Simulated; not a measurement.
# LiIrF6, PBE +U: a self-consistent calculation at fixed positions

Program: an electronic-structure code (development build), plane waves with its own PAW datasets. The cell is strained, with displaced atoms. It was generated, and needn't be a real material.

## Input

Lengths are in Å, energies in eV and positions fractional. Keys for the starting density, mixing and convergence are left out.

```yaml
crystal:
  lattice:
    - [2.415219, -4.257811, -0.021933]
    - [-2.479846, 1.404682, 4.47239]
    - [-2.380519, -4.237777, 0.062975]
  atoms:
    - { symbol: Li, position: [0.979896, 0.48036, 0.506749] }
    - { symbol: Ir, position: [0.978927, 0.955059, 0.011984], spin: 1.0 }
    - { symbol: F, position: [0.881097, 0.735498, 0.760322] }
    - { symbol: F, position: [0.517994, 0.762129, 0.343002] }
    - { symbol: F, position: [0.128411, 0.759846, 0.129015] }
    - { symbol: F, position: [0.152675, 0.213661, 0.226454] }
    - { symbol: F, position: [0.509937, 0.283097, 0.645] }
    - { symbol: F, position: [0.959108, 0.266861, 0.823948] }
kpoints:
  mp_grid: { grid: [5, 4, 5], shift: [0.0, 0.0, 0.0] }
magnetization:
  spin_polarized: true
scf:
  occupations: { method: cold, width: 0.0197 }
hamiltonian:
  pseudopotentials: { kind: paw }
  xc: pbe
  hubbard:
    sites: [{ species: Ir, l: d, u_eff: 3.62 }]
    projectors: all-electron-ortho-atomic
basis:
  ecutwfc: 420
```

## Result

- Free energy: -16983.3880 eV per cell, -2122.9235 eV per atom (its zero depends on the PAW datasets)
- Energy extrapolated to zero smearing: -16983.3880 eV per cell
- Valence electrons: 62
- k-points at the start of the run: 51
- Spin: collinear
- Total spin moment of the cell: about 2.0 μB

Electrons near each atom are the smooth valence density's integral over a sphere (radii in Å: Li 1.40, Ir 1.40, F 0.96). The spheres may overlap, only waves up to 11 Å⁻¹ are summed, and the values aren't ionic charges. The spin moments are the program's own, from other spheres that don't overlap.

| Atom | Electrons | Spin moment, μB |
|---|---|---|
| Li 1 | 4.53 | 0.00 |
| Ir 2 | 17.84 | 0.71 |
| F 3 | 6.82 | 0.11 |
| F 4 | 6.92 | 0.18 |
| F 5 | 6.86 | 0.10 |
| F 6 | 6.75 | 0.07 |
| F 7 | 6.74 | 0.06 |
| F 8 | 6.74 | 0.06 |

Eigenvalues of the Hubbard occupation matrices (spin up; spin down):

- Ir 2 5d: 0.43 0.43 0.99 0.99 0.99; 0.37 0.38 0.41 0.41 0.99

Long-wave Fourier components of the smooth valence density, as the integral over the cell of the density times exp(-iG·r), in electrons:

| h k l | d, Å | Re | Im |
|---|---|---|---|
| 0 1 0 | 4.435 | 9.62 | 3.24 |
| 1 0 1 | 4.058 | 9.85 | 0.49 |
| 1 -1 0 | 4.026 | 13.9 | -3.11 |
| 0 0 1 | 3.931 | 10.8 | 0.14 |
| 0 1 1 | 3.584 | 20.8 | -0.33 |
| 1 -1 1 | 3.564 | 17.6 | -2.95 |
| 1 0 0 | 3.505 | 18.6 | -0.80 |
| 1 -2 0 | 2.638 | 5.66 | 1.36 |
| 1 1 1 | 2.631 | 3.36 | 1.95 |
| 0 1 -1 | 2.554 | 3.59 | 7.66 |
| 2 -1 1 | 2.447 | -6.63 | 2.38 |
| 1 0 2 | 2.429 | -2.82 | -0.07 |
| 1 -1 -1 | 2.397 | -0.07 | -0.33 |
| 0 2 1 | 2.278 | 1.18 | 1.25 |

This state isn't known to be the ground state.
